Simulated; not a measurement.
# Sm3Cu3P9, PBE: a self-consistent calculation at fixed positions

Program: an electronic-structure code (development build), plane waves with its own PAW datasets. The cell is a slab in vacuum. It was generated, and needn't be a real material.

## Input

Lengths are in Å, energies in eV and positions fractional. Keys for the starting density, mixing and convergence are left out.

```yaml
crystal:
  lattice:
    - [4.105426, 0.0, 0.0]
    - [-0.017518, -4.223271, 0.0]
    - [0.0, 0.0, 28.18322]
  atoms:
    - { symbol: Sm, position: [0.642576, 0.297803, 0.067706] }
    - { symbol: Sm, position: [0.03584, 0.790871, 0.267905] }
    - { symbol: Sm, position: [0.418658, 0.398685, 0.460136] }
    - { symbol: Cu, position: [0.086719, 0.852747, 0.118383] }
    - { symbol: Cu, position: [0.54749, 0.384982, 0.322025] }
    - { symbol: Cu, position: [0.964121, 0.801544, 0.513882] }
    - { symbol: P, position: [0.139096, 0.39878, 0.167491] }
    - { symbol: P, position: [0.461196, 0.822337, 0.370373] }
    - { symbol: P, position: [0.850195, 0.357963, 0.569574] }
    - { symbol: P, position: [0.610745, 0.832857, 0.166618] }
    - { symbol: P, position: [0.015247, 0.367522, 0.361776] }
    - { symbol: P, position: [0.413794, 0.901306, 0.558799] }
    - { symbol: P, position: [0.240535, 0.820391, 0.032319] }
    - { symbol: P, position: [0.551556, 0.351331, 0.217239] }
    - { symbol: P, position: [0.96716, 0.884951, 0.416498] }
kpoints:
  mp_grid: { grid: [5, 4, 1], shift: [0.5, 0.5, 0.0] }
magnetization:
  spin_polarized: false
scf:
  occupations: { method: fermi_dirac }
  lower_state_search: "off"
hamiltonian:
  pseudopotentials: { kind: paw }
  xc: pbe
basis:
  ecutwfc: 420
```

## Result

- Free energy: -51398.1457 eV per cell, -3426.5430 eV per atom (its zero depends on the PAW datasets)
- Energy extrapolated to zero smearing: -51396.8800 eV per cell
- Valence electrons: 150
- k-points at the start of the run: 10
- Spin: not polarised

Electrons near each atom are the smooth valence density's integral over a sphere (radii in Å: Sm 1.40, Cu 1.40, P 1.39). The spheres may overlap, only waves up to 11 Å⁻¹ are summed, and the values aren't ionic charges.

| Atom | Electrons |
|---|---|
| Sm 1 | 13.62 |
| Sm 2 | 13.65 |
| Sm 3 | 13.64 |
| Cu 4 | 18.68 |
| Cu 5 | 18.77 |
| Cu 6 | 18.57 |
| P 7 | 4.53 |
| P 8 | 4.48 |
| P 9 | 4.00 |
| P 10 | 4.42 |
| P 11 | 4.53 |
| P 12 | 4.18 |
| P 13 | 4.30 |
| P 14 | 4.55 |
| P 15 | 4.51 |

Long-wave Fourier components of the smooth valence density, as its integral over the cell times exp(-iG·r), in electrons:

| h k l | d, Å | Re | Im |
|---|---|---|---|
| 0 0 1 | 28.183 | -25.1 | -74.7 |
| 0 0 2 | 14.092 | 20.2 | -13.2 |
| 0 0 3 | 9.394 | -16.3 | -16.3 |
| 0 0 4 | 7.046 | 4.26 | -33.9 |
| 0 0 5 | 5.637 | -42.8 | 6.14 |
| 0 0 6 | 4.697 | 7.99 | 10.9 |
| 0 1 0 | 4.223 | -6.07 | 14.5 |
| 0 1 1 | 4.177 | 14.3 | 2.92 |
| 0 1 -1 | 4.177 | 8.33 | -12.0 |
| 1 0 0 | 4.105 | 7.68 | -1.39 |
| 1 0 1 | 4.062 | -1.89 | -0.35 |
| 1 0 -1 | 4.062 | 3.76 | -3.71 |
| 0 1 2 | 4.045 | 21.0 | -14.5 |
| 0 1 -2 | 4.045 | -9.17 | 24.6 |

This state isn't known to be the ground state.
